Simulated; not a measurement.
# Mn2Ge2Mg2, a composed functional: a self-consistent calculation at fixed positions

Program: an electronic-structure code (development build), plane waves with its own PAW datasets. The cell is strained, with displaced atoms. It was generated, and needn't be a real material.

## Input

Lengths are in Å, energies in eV and positions fractional. Keys for the starting density, mixing and convergence are left out.

```yaml
crystal:
  lattice:
    - [3.889991, 0.064335, 0.050735]
    - [0.064335, 3.963729, -0.020713]
    - [0.083731, -0.034184, 6.343661]
  atoms:
    - { symbol: Mn, position: [0.752395, 0.244112, 0.493176] }
    - { symbol: Mn, position: [0.247056, 0.761934, 0.50115] }
    - { symbol: Ge, position: [0.25559, 0.260233, 0.749745] }
    - { symbol: Ge, position: [0.736327, 0.758393, 0.25314] }
    - { symbol: Mg, position: [0.230935, 0.254595, 0.167759] }
    - { symbol: Mg, position: [0.746539, 0.72269, 0.821511] }
kpoints:
  mp_grid: { grid: [5, 5, 3], shift: [0.0, 0.5, 0.5] }
magnetization:
  spin_polarized: false
scf:
  occupations: { method: fermi_dirac }
  lower_state_search: "off"
hamiltonian:
  pseudopotentials: { kind: paw }
  xc: { exchange: pbe, correlation: vwn5 }
basis:
  ecutwfc: 420
```

## Result

- Free energy: -20385.7110 eV per cell, -3397.6185 eV per atom (its zero depends on the PAW datasets)
- Energy extrapolated to zero smearing: -20385.5896 eV per cell
- Valence electrons: 78
- k-points at the start of the run: 38
- Spin: not polarised

Electrons near each atom are the smooth valence density's integral over a sphere (radii in Å: Mn 1.40, Ge 1.40, Mg 1.40). The spheres may overlap, only waves up to 11 Å⁻¹ are summed, and the values aren't ionic charges.

| Atom | Electrons |
|---|---|
| Mn 1 | 14.69 |
| Mn 2 | 14.68 |
| Ge 3 | 13.28 |
| Ge 4 | 13.29 |
| Mg 5 | 9.03 |
| Mg 6 | 9.05 |

Long-wave Fourier components of the smooth valence density, as its integral over the cell times exp(-iG·r), in electrons:

| h k l | d, Å | Re | Im |
|---|---|---|---|
| 0 0 1 | 6.342 | -19.4 | -0.20 |
| 0 1 0 | 3.962 | -0.38 | -0.14 |
| 1 0 0 | 3.887 | -0.15 | 0.02 |
| 0 1 -1 | 3.377 | -9.00 | 1.53 |
| 1 0 1 | 3.354 | 8.10 | -1.01 |
| 0 1 1 | 3.343 | 5.08 | -2.86 |
| 1 0 -1 | 3.276 | -7.94 | -0.19 |
| 0 0 2 | 3.171 | -6.80 | 0.58 |
| 1 1 0 | 2.822 | -12.3 | -1.69 |
| 1 -1 0 | 2.730 | 12.2 | 1.14 |
| 1 1 1 | 2.589 | -25.4 | -0.93 |
| 1 1 -1 | 2.567 | -24.1 | -0.09 |
| 1 -1 1 | 2.532 | 27.1 | 1.03 |
| 1 0 2 | 2.490 | -10.7 | -1.54 |

This state isn't known to be the ground state.
